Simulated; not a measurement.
# Pr2Si4Os4, PBE: a self-consistent calculation at fixed positions

Program: an electronic-structure code (development build), plane waves with its own PAW datasets. The cell matches entry 1533059 of the Crystallography Open Database, at 0.971 times its volume per atom.

## Input

Lengths are in Å, energies in eV and positions fractional. Keys for the starting density, mixing and convergence are left out.

```yaml
crystal:
  lattice:
    - [0.0, 0.0, 9.80454518]
    - [-4.12719759, 4.12719759, 0.0]
    - [2.0635988, 2.0635988, -4.90227259]
  atoms:
    - { symbol: Pr, position: [0.0, 0.0, 0.0] }
    - { symbol: Pr, position: [0.5, 0.5, 0.0] }
    - { symbol: Si, position: [0.3697, 0.0, 0.0] }
    - { symbol: Si, position: [0.8697, 0.5, 0.0] }
    - { symbol: Si, position: [0.1303, 0.5, 0.0] }
    - { symbol: Si, position: [0.6303, 0.0, 0.0] }
    - { symbol: Os, position: [0.0, 0.75, 0.5] }
    - { symbol: Os, position: [0.5, 0.25, 0.5] }
    - { symbol: Os, position: [0.0, 0.25, 0.5] }
    - { symbol: Os, position: [0.5, 0.75, 0.5] }
kpoints:
  mp_grid: { grid: [4, 3, 6], shift: [0.5, 0.5, 0.0] }
magnetization:
  spin_polarized: true
scf:
  occupations: { method: cold, width: 0.0532 }
hamiltonian:
  pseudopotentials: { kind: paw }
  xc: pbe
basis:
  ecutwfc: 420
```

## Result

- Free energy: -61957.2576 eV per cell, -6195.7258 eV per atom (its zero depends on the PAW datasets)
- Energy extrapolated to zero smearing: -61957.2572 eV per cell
- Valence electrons: 106
- k-points at the start of the run: 24
- Spin: collinear
- Total spin moment of the cell: about 3.9 μB

Electrons near each atom are the smooth valence density's integral over a sphere (radii in Å: Pr 1.40, Si 1.40, Os 1.40). The spheres may overlap, only waves up to 11 Å⁻¹ are summed, and the values aren't ionic charges. The spin moments are the program's own, from other spheres that don't overlap.

| Atom | Electrons | Spin moment, μB |
|---|---|---|
| Pr 1 | 10.48 | 1.95 |
| Pr 2 | 10.48 | 1.95 |
| Si 3 | 4.19 | 0.00 |
| Si 4 | 4.19 | 0.00 |
| Si 5 | 4.19 | 0.00 |
| Si 6 | 4.19 | 0.00 |
| Os 7 | 15.21 | -0.07 |
| Os 8 | 15.21 | -0.07 |
| Os 9 | 15.21 | -0.07 |
| Os 10 | 15.21 | -0.07 |

Long-wave Fourier components of the smooth valence density, as its integral over the cell times exp(-iG·r), in electrons:

| h k l | d, Å | Re | Im |
|---|---|---|---|
| 2 0 -1 | 4.902 | -33.7 | 0.00 |
| 1 1 0 | 3.804 | 9.94 | 0.00 |
| 1 1 -1 | 3.804 | 9.94 | 0.00 |
| 1 -1 0 | 3.804 | 9.94 | 0.00 |
| 1 -1 -1 | 3.804 | 9.94 | 0.00 |
| 0 0 1 | 2.918 | -20.6 | 0.00 |
| 0 2 0 | 2.918 | -20.7 | 0.00 |
| 3 1 -2 | 2.562 | 10.6 | 0.00 |
| 3 -1 -2 | 2.562 | 10.6 | 0.00 |
| 3 1 -1 | 2.562 | 10.6 | 0.00 |
| 3 -1 -1 | 2.562 | 10.6 | 0.00 |
| 2 0 0 | 2.508 | 37.4 | 0.00 |
| 2 0 -2 | 2.508 | 37.3 | 0.00 |
| 2 2 -1 | 2.508 | 37.4 | 0.00 |

This state isn't known to be the ground state. An open f shell has many self-consistent states, and a run often ends in a higher one.
